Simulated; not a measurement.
# LiS2, B3LYP: a self-consistent calculation at fixed positions

Program: an electronic-structure code (development build), plane waves with its own PAW datasets. The system is an isolated atom, molecule or cluster in a periodic box.

## Input

Lengths are in Å, energies in eV and positions fractional. Keys for the starting density, mixing and convergence are left out.

```yaml
crystal:
  lattice:
    - [12.158086, 0.0, 0.0]
    - [0.0, 12.158086, 0.0]
    - [0.0, 0.0, 12.158086]
  atoms:
    - { symbol: Li, position: [0.5, 0.5, 0.5], spin: 1.0 }
    - { symbol: S, position: [0.5, 0.5, 0.658930773], spin: 0.0 }
    - { symbol: S, position: [0.5, 0.5, 0.341069227], spin: 0.0 }
kpoints:
  mp_grid: { grid: [1, 1, 1], shift: [0, 0, 0] }
magnetization:
  spin_polarized: true
scf:
  occupations: { method: fermi_dirac }
hamiltonian:
  pseudopotentials: { kind: paw }
  xc: b3lyp
basis:
  ecutwfc: 420
```

## Result

- Free energy: -2015.7354 eV per cell, -671.9118 eV per atom (its zero depends on the PAW datasets)
- Valence electrons: 15
- Spin: collinear
- Total spin moment of the cell: about 3.0 μB

Electrons near each atom are the smooth valence density's integral over a sphere (radii in Å: Li 1.40, S 1.32). The spheres may overlap, only waves up to 11 Å⁻¹ are summed, and the values aren't ionic charges. The spin moments are the program's own, from other spheres that don't overlap.

| Atom | Electrons | Spin moment, μB |
|---|---|---|
| Li 1 | 3.84 | 0.00 |
| S 2 | 4.96 | 0.58 |
| S 3 | 4.96 | 0.58 |

Long-wave Fourier components of the smooth valence density, as its integral over the cell times exp(-iG·r), in electrons:

| h k l | d, Å | Re | Im |
|---|---|---|---|
| 0 0 1 | 12.158 | -8.86 | 0.00 |
| 0 1 0 | 12.158 | -14.3 | 0.00 |
| 1 0 0 | 12.158 | -14.2 | 0.00 |
| 0 1 1 | 8.597 | 8.49 | 0.00 |
| 0 1 -1 | 8.597 | 8.49 | 0.00 |
| 1 0 1 | 8.597 | 8.44 | 0.00 |
| 1 0 -1 | 8.597 | 8.44 | 0.00 |
| 1 1 0 | 8.597 | 13.6 | 0.00 |
| 1 -1 0 | 8.597 | 13.6 | 0.00 |
| 1 1 1 | 7.019 | -8.08 | 0.00 |
| 1 1 -1 | 7.019 | -8.08 | 0.00 |
| 1 -1 1 | 7.019 | -8.12 | 0.00 |
| 1 -1 -1 | 7.019 | -8.12 | 0.00 |
| 0 0 2 | 6.079 | -1.67 | 0.00 |

This state isn't known to be the ground state.
